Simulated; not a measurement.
# Rb2F8Au2, r2SCAN: a self-consistent calculation at fixed positions

Program: an electronic-structure code (development build), plane waves with its own PAW datasets. The cell matches entry 1510144 of the Crystallography Open Database, at 1.020 times its volume per atom.

## Input

Lengths are in Å, energies in eV and positions fractional. Keys for the starting density, mixing and convergence are left out.

```yaml
crystal:
  lattice:
    - [0.0, 6.220407, 0.0]
    - [6.220407, 0.0, 0.0]
    - [3.110204, 3.110204, -5.96374]
  atoms:
    - { symbol: Rb, position: [0.25, 0.25, 0.5] }
    - { symbol: Rb, position: [0.75, 0.75, 0.5] }
    - { symbol: F, position: [0.781, 0.281, 0.762] }
    - { symbol: F, position: [0.281, 0.457, 0.762] }
    - { symbol: F, position: [0.457, 0.957, 0.762] }
    - { symbol: F, position: [0.957, 0.781, 0.762] }
    - { symbol: F, position: [0.719, 0.543, 0.238] }
    - { symbol: F, position: [0.219, 0.719, 0.238] }
    - { symbol: F, position: [0.043, 0.219, 0.238] }
    - { symbol: F, position: [0.543, 0.043, 0.238] }
    - { symbol: Au, position: [0.5, 0.0, 0.0] }
    - { symbol: Au, position: [0.0, 0.5, 0.0] }
kpoints:
  mp_grid: { grid: [3, 3, 3], shift: [0.0, 0.0, 0.0] }
magnetization:
  spin_polarized: false
scf:
  occupations: { method: fermi_dirac }
  lower_state_search: "off"
hamiltonian:
  pseudopotentials: { kind: paw }
  xc: r2scan
basis:
  ecutwfc: 500
```

## Result

- Free energy: -39360.7953 eV per cell, -3280.0663 eV per atom (its zero depends on the PAW datasets)
- Energy extrapolated to zero smearing: -39360.7953 eV per cell
- Valence electrons: 112
- k-points at the start of the run: 6
- Spin: not polarised

Electrons near each atom are the smooth valence density's integral over a sphere (radii in Å: Rb 1.40, F 0.96, Au 1.40). The spheres may overlap, only waves up to 11 Å⁻¹ are summed, and the values aren't ionic charges.

| Atom | Electrons |
|---|---|
| Rb 1 | 7.48 |
| Rb 2 | 7.48 |
| F 3 | 6.67 |
| F 4 | 6.67 |
| F 5 | 6.67 |
| F 6 | 6.67 |
| F 7 | 6.67 |
| F 8 | 6.67 |
| F 9 | 6.67 |
| F 10 | 6.67 |
| Au 11 | 17.83 |
| Au 12 | 17.83 |

Long-wave Fourier components of the smooth valence density, as its integral over the cell times exp(-iG·r), in electrons:

| h k l | d, Å | Re | Im |
|---|---|---|---|
| 0 0 1 | 5.964 | 22.5 | 0.00 |
| 1 1 1 | 4.399 | -31.1 | 0.00 |
| 1 -1 0 | 4.399 | -31.1 | 0.00 |
| 1 1 0 | 3.540 | -37.1 | 0.00 |
| 1 1 2 | 3.540 | -37.1 | 0.00 |
| 1 -1 1 | 3.540 | -37.1 | 0.00 |
| 1 -1 -1 | 3.540 | -37.1 | 0.00 |
| 0 2 1 | 3.110 | 12.5 | 0.00 |
| 2 0 1 | 3.110 | 12.5 | 0.00 |
| 0 0 2 | 2.982 | -11.8 | 0.00 |
| 0 2 0 | 2.758 | 12.3 | 0.00 |
| 0 2 2 | 2.758 | 12.3 | 0.00 |
| 2 0 0 | 2.758 | 12.3 | 0.00 |
| 2 0 2 | 2.758 | 12.3 | 0.00 |

This state isn't known to be the ground state.
